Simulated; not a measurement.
# OH, r2SCAN: a self-consistent calculation at fixed positions

Program: an electronic-structure code (development build), plane waves with its own PAW datasets. The system is an isolated atom, molecule or cluster in a periodic box.

## Input

Lengths are in Å, energies in eV and positions fractional. Keys for the starting density, mixing and convergence are left out.

```yaml
crystal:
  lattice:
    - [11.640339, 0.0, 0.0]
    - [0.0, 11.124451, 0.0]
    - [0.0, 0.0, 10.896924]
  atoms:
    - { symbol: O, position: [0.458364003, 0.506699323, 0.488726598], spin: 1.0 }
    - { symbol: H, position: [0.541635997, 0.493300677, 0.511273402], spin: 0.0 }
kpoints:
  mp_grid: { grid: [1, 1, 1], shift: [0.0, 0.0, 0.0] }
magnetization:
  spin_polarized: true
scf:
  occupations: { method: gaussian, width: 0.1894 }
hamiltonian:
  pseudopotentials: { kind: paw }
  xc: r2scan
basis:
  ecutwfc: 500
```

## Result

- Free energy: -581.4403 eV per cell, -290.7201 eV per atom (its zero depends on the PAW datasets)
- Energy extrapolated to zero smearing: -581.4403 eV per cell
- Valence electrons: 7
- k-points at the start of the run: 1
- Spin: collinear
- Total spin moment of the cell: about 1.0 μB

Electrons near each atom are the smooth valence density's integral over a sphere (radii in Å: O 0.95, H 0.66). The spheres may overlap, only waves up to 11 Å⁻¹ are summed, and the values aren't ionic charges. The spin moments are the program's own, from other spheres that don't overlap.

| Atom | Electrons | Spin moment, μB |
|---|---|---|
| O 1 | 5.47 | 0.36 |
| H 2 | 0.95 | -0.01 |

Long-wave Fourier components of the smooth valence density, as its integral over the cell times exp(-iG·r), in electrons:

| h k l | d, Å | Re | Im |
|---|---|---|---|
| 1 0 0 | 11.640 | -6.59 | -1.43 |
| 0 1 0 | 11.124 | -6.81 | 0.23 |
| 0 0 1 | 10.897 | -6.76 | -0.39 |
| 1 1 0 | 8.042 | 6.49 | 1.17 |
| 1 -1 0 | 8.042 | 6.35 | 1.61 |
| 1 0 1 | 7.955 | 6.26 | 1.75 |
| 1 0 -1 | 7.955 | 6.47 | 1.01 |
| 0 1 1 | 7.785 | 6.62 | 0.15 |
| 0 1 -1 | 7.785 | 6.54 | -0.60 |
| 1 1 1 | 6.471 | -6.20 | -1.50 |
| 1 1 -1 | 6.471 | -6.33 | -0.77 |
| 1 -1 1 | 6.471 | -5.99 | -1.91 |
| 1 -1 -1 | 6.471 | -6.27 | -1.20 |
| 2 0 0 | 5.820 | 5.48 | 2.55 |

This state isn't known to be the ground state.
